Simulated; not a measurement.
# Hg4Zn4, PBE: a self-consistent calculation at fixed positions

Program: an electronic-structure code (development build), plane waves with its own PAW datasets. The cell is a known structure type with other elements put in, at an estimated volume. It was generated, and needn't be a real material.

## Input

Lengths are in Å, energies in eV and positions fractional. Keys for the starting density, mixing and convergence are left out.

```yaml
crystal:
  lattice:
    - [4.188439, 0.0, 0.0]
    - [0.0, 4.188439, 0.0]
    - [0.0, 0.0, 9.994729]
  atoms:
    - { symbol: Hg, position: [0.0, 0.0, 0.116] }
    - { symbol: Hg, position: [0.5, 0.5, 0.616] }
    - { symbol: Hg, position: [0.5, 0.5, 0.384] }
    - { symbol: Hg, position: [0.0, 0.0, 0.884] }
    - { symbol: Zn, position: [0.0, 0.0, 0.347] }
    - { symbol: Zn, position: [0.5, 0.5, 0.847] }
    - { symbol: Zn, position: [0.5, 0.5, 0.153] }
    - { symbol: Zn, position: [0.0, 0.0, 0.653] }
kpoints:
  mp_grid: { grid: [4, 4, 2], shift: [0.0, 0.0, 0.5] }
magnetization:
  spin_polarized: false
scf:
  occupations: { method: cold, width: 0.0449 }
  lower_state_search: "off"
hamiltonian:
  pseudopotentials: { kind: paw }
  xc: pbe
basis:
  ecutwfc: 420
```

## Result

- Free energy: -68524.6987 eV per cell, -8565.5873 eV per atom (its zero depends on the PAW datasets)
- Energy extrapolated to zero smearing: -68524.6979 eV per cell
- Valence electrons: 128
- k-points at the start of the run: 6
- Spin: not polarised

Electrons near each atom are the smooth valence density's integral over a sphere (radii in Å: Hg 1.40, Zn 1.40). The spheres may overlap, only waves up to 11 Å⁻¹ are summed, and the values aren't ionic charges.

| Atom | Electrons |
|---|---|
| Hg 1 | 18.89 |
| Hg 2 | 18.89 |
| Hg 3 | 18.89 |
| Hg 4 | 18.89 |
| Zn 5 | 11.22 |
| Zn 6 | 11.22 |
| Zn 7 | 11.22 |
| Zn 8 | 11.22 |

Long-wave Fourier components of the smooth valence density, as its integral over the cell times exp(-iG·r), in electrons:

| h k l | d, Å | Re | Im |
|---|---|---|---|
| 0 0 2 | 4.997 | -6.75 | 0.00 |
| 0 1 1 | 3.863 | 22.6 | 0.00 |
| 0 1 -1 | 3.863 | 22.6 | 0.00 |
| 1 0 1 | 3.863 | 22.6 | 0.00 |
| 1 0 -1 | 3.863 | 22.6 | 0.00 |
| 1 1 0 | 2.962 | 82.7 | 0.00 |
| 1 -1 0 | 2.962 | 82.7 | 0.00 |
| 0 1 3 | 2.607 | 4.62 | 0.00 |
| 0 1 -3 | 2.607 | 4.62 | 0.00 |
| 1 0 3 | 2.607 | 4.62 | 0.00 |
| 1 0 -3 | 2.607 | 4.62 | 0.00 |
| 1 1 2 | 2.548 | -5.83 | 0.00 |
| 1 1 -2 | 2.548 | -5.83 | 0.00 |
| 1 -1 2 | 2.548 | -5.83 | 0.00 |

This state isn't known to be the ground state.
